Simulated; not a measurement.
# Bi4Se3, r2SCAN: a self-consistent calculation at fixed positions

Program: an electronic-structure code (development build), plane waves with its own PAW datasets. The cell matches entry 9011943 of the Crystallography Open Database, at 0.987 times its volume per atom.

## Input

Lengths are in Å, energies in eV and positions fractional. Keys for the starting density, mixing and convergence are left out.

```yaml
crystal:
  lattice:
    - [4.252018, 0.0, 0.0]
    - [-2.126009, 3.682357, 0.0]
    - [-2.126009, 1.227449, 13.27718]
  atoms:
    - { symbol: Bi, position: [0.1445, 0.8555, 0.4335] }
    - { symbol: Bi, position: [0.8555, 0.1445, 0.5665] }
    - { symbol: Bi, position: [0.287, 0.713, 0.861] }
    - { symbol: Bi, position: [0.713, 0.287, 0.139] }
    - { symbol: Se, position: [0.417, 0.583, 0.251] }
    - { symbol: Se, position: [0.583, 0.417, 0.749] }
    - { symbol: Se, position: [0.0, 0.0, 0.0] }
kpoints:
  mp_grid: { grid: [5, 5, 2], shift: [0.0, 0.0, 0.0] }
magnetization:
  spin_polarized: false
scf:
  occupations: { method: gaussian, width: 0.1858 }
  lower_state_search: "off"
hamiltonian:
  pseudopotentials: { kind: paw }
  xc: r2scan
basis:
  ecutwfc: 500
```

## Result

- Free energy: -66080.6392 eV per cell, -9440.0913 eV per atom (its zero depends on the PAW datasets)
- Energy extrapolated to zero smearing: -66080.6324 eV per cell
- Valence electrons: 108
- k-points at the start of the run: 18
- Spin: not polarised

Electrons near each atom are the smooth valence density's integral over a sphere (radii in Å: Bi 1.40, Se 1.40). The spheres may overlap, only waves up to 11 Å⁻¹ are summed, and the values aren't ionic charges.

| Atom | Electrons |
|---|---|
| Bi 1 | 12.82 |
| Bi 2 | 12.82 |
| Bi 3 | 12.64 |
| Bi 4 | 12.64 |
| Se 5 | 14.97 |
| Se 6 | 14.97 |
| Se 7 | 15.02 |

Long-wave Fourier components of the smooth valence density, as its integral over the cell times exp(-iG·r), in electrons:

| h k l | d, Å | Re | Im |
|---|---|---|---|
| 0 0 1 | 13.277 | 7.53 | 0.00 |
| 0 0 2 | 6.639 | -1.74 | 0.00 |
| 0 0 3 | 4.426 | -11.6 | 0.00 |
| 0 1 0 | 3.667 | -1.57 | 0.00 |
| 1 0 0 | 3.667 | -1.57 | 0.00 |
| 1 -1 -1 | 3.667 | -1.57 | 0.00 |
| 1 -1 0 | 3.621 | 3.11 | 0.00 |
| 0 1 1 | 3.621 | 3.11 | 0.00 |
| 1 0 -1 | 3.621 | 3.11 | 0.00 |
| 0 1 -1 | 3.454 | -5.12 | 0.00 |
| 1 0 1 | 3.454 | -5.12 | 0.00 |
| 1 -1 -2 | 3.454 | -5.12 | 0.00 |
| 0 1 2 | 3.342 | 12.7 | 0.00 |
| 1 0 -2 | 3.342 | 12.7 | 0.00 |

This state isn't known to be the ground state.
